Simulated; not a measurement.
# Rh2Ge6, HSE06: a self-consistent calculation at fixed positions

Program: an electronic-structure code (development build), plane waves with its own PAW datasets. The cell is a known structure type with other elements put in, at an estimated volume. It was generated, and needn't be a real material.

## Input

Lengths are in Å, energies in eV and positions fractional. Keys for the starting density, mixing and convergence are left out.

```yaml
crystal:
  lattice:
    - [3.1659239, 0.0, 0.0]
    - [1.58296244, -4.518115, 0.0]
    - [0.0, 0.0, -8.33780713]
  atoms:
    - { symbol: Rh, position: [0.2357, 0.5286, 0.636] }
    - { symbol: Rh, position: [0.7643, 0.4714, 0.136] }
    - { symbol: Ge, position: [0.636, 0.728, 0.419] }
    - { symbol: Ge, position: [0.364, 0.272, 0.919] }
    - { symbol: Ge, position: [0.9507, 0.0986, 0.642] }
    - { symbol: Ge, position: [0.0493, 0.9014, 0.142] }
    - { symbol: Ge, position: [0.6329, 0.7342, 0.841] }
    - { symbol: Ge, position: [0.3671, 0.2658, 0.341] }
kpoints:
  mp_grid: { grid: [4, 3, 1], shift: [0, 0, 0] }
magnetization:
  spin_polarized: false
scf:
  occupations: { method: gaussian, width: 0.1133 }
hamiltonian:
  pseudopotentials: { kind: paw }
  xc: hse06
basis:
  ecutwfc: 420
```

## Result

The hybrid ran on the mesh above. Its free energy and density were then corrected to a 6×4×2 mesh, by adding the change that a PBE run showed between the two meshes.

- Free energy: -38584.1760 eV per cell, -4823.0220 eV per atom (its zero depends on the PAW datasets)
- Valence electrons: 118
- k-points at the start of the run: 7
- Spin: not polarised

Electrons near each atom are the smooth valence density's integral over a sphere (radii in Å: Rh 1.40, Ge 1.40). The spheres may overlap, only waves up to 11 Å⁻¹ are summed, and the values aren't ionic charges.

| Atom | Electrons |
|---|---|
| Rh 1 | 16.74 |
| Rh 2 | 16.74 |
| Ge 3 | 13.17 |
| Ge 4 | 13.17 |
| Ge 5 | 13.09 |
| Ge 6 | 13.09 |
| Ge 7 | 13.20 |
| Ge 8 | 13.20 |

Long-wave Fourier components of the smooth valence density, as its integral over the cell times exp(-iG·r), in electrons:

| h k l | d, Å | Re | Im |
|---|---|---|---|
| 0 1 0 | 4.518 | -13.6 | 0.00 |
| 0 0 2 | 4.169 | -5.95 | -8.62 |
| 0 1 1 | 3.972 | -1.31 | -2.20 |
| 0 1 -1 | 3.972 | 1.31 | -2.20 |
| 0 1 2 | 3.064 | -0.99 | 1.86 |
| 0 1 -2 | 3.064 | -0.99 | -1.86 |
| 1 0 0 | 2.988 | -5.36 | 0.00 |
| 1 1 0 | 2.988 | -5.38 | 0.00 |
| 1 0 1 | 2.813 | 6.12 | 4.97 |
| 1 0 -1 | 2.813 | -6.12 | 4.97 |
| 1 1 1 | 2.813 | -6.13 | -4.98 |
| 1 1 -1 | 2.813 | 6.13 | -4.98 |
| 1 0 2 | 2.429 | -4.77 | -37.0 |
| 1 0 -2 | 2.429 | -4.77 | 37.0 |

This state isn't known to be the ground state.
